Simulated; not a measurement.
# NiSbMn, PBE: a self-consistent calculation at fixed positions

Program: an electronic-structure code (development build), plane waves with its own PAW datasets. The cell is disordered. It was generated, and needn't be a real material.

## Input

Lengths are in Å, energies in eV and positions fractional. Keys for the starting density, mixing and convergence are left out.

```yaml
crystal:
  lattice:
    - [3.462279, -0.325235, -0.965348]
    - [0.561657, 3.82916, 0.032614]
    - [0.527669, -0.148695, 3.745335]
  atoms:
    - { symbol: Ni, position: [0.79292, 0.113619, 0.218026] }
    - { symbol: Sb, position: [0.324363, 0.637214, 0.268447] }
    - { symbol: Mn, position: [0.25103, 0.154122, 0.753525] }
kpoints:
  mp_grid: { grid: [5, 5, 5], shift: [0.0, 0.5, 0.5] }
magnetization:
  spin_polarized: false
scf:
  occupations: { method: gaussian, width: 0.1166 }
  lower_state_search: "off"
hamiltonian:
  pseudopotentials: { kind: paw }
  xc: pbe
basis:
  ecutwfc: 420
```

## Result

- Free energy: -16221.3172 eV per cell, -5407.1057 eV per atom (its zero depends on the PAW datasets)
- Energy extrapolated to zero smearing: -16221.2871 eV per cell
- Valence electrons: 48
- k-points at the start of the run: 63
- Spin: not polarised

Electrons near each atom are the smooth valence density's integral over a sphere (radii in Å: Ni 1.38, Sb 1.40, Mn 1.40). The spheres may overlap, only waves up to 11 Å⁻¹ are summed, and the values aren't ionic charges.

| Atom | Electrons |
|---|---|
| Ni 1 | 17.80 |
| Sb 2 | 13.27 |
| Mn 3 | 14.48 |

Long-wave Fourier components of the smooth valence density, as its integral over the cell times exp(-iG·r), in electrons:

| h k l | d, Å | Re | Im |
|---|---|---|---|
| 0 1 0 | 3.866 | 11.2 | -11.6 |
| 0 0 1 | 3.754 | 2.04 | -13.2 |
| 1 0 0 | 3.576 | -0.72 | -6.27 |
| 1 0 -1 | 2.771 | -13.7 | 2.94 |
| 0 1 -1 | 2.699 | -3.10 | -3.70 |
| 1 1 0 | 2.689 | 10.5 | 3.65 |
| 0 1 1 | 2.688 | 8.39 | -1.46 |
| 1 -1 0 | 2.566 | -0.64 | 13.0 |
| 1 0 1 | 2.439 | 14.9 | 2.94 |
| 1 1 -1 | 2.296 | -11.7 | 24.1 |
| 1 -1 -1 | 2.211 | -21.3 | -12.8 |
| 1 1 1 | 2.091 | 12.7 | -20.3 |
| 1 -1 1 | 2.036 | 18.7 | 14.2 |
| 0 2 0 | 1.933 | -1.99 | -22.3 |

This state isn't known to be the ground state.
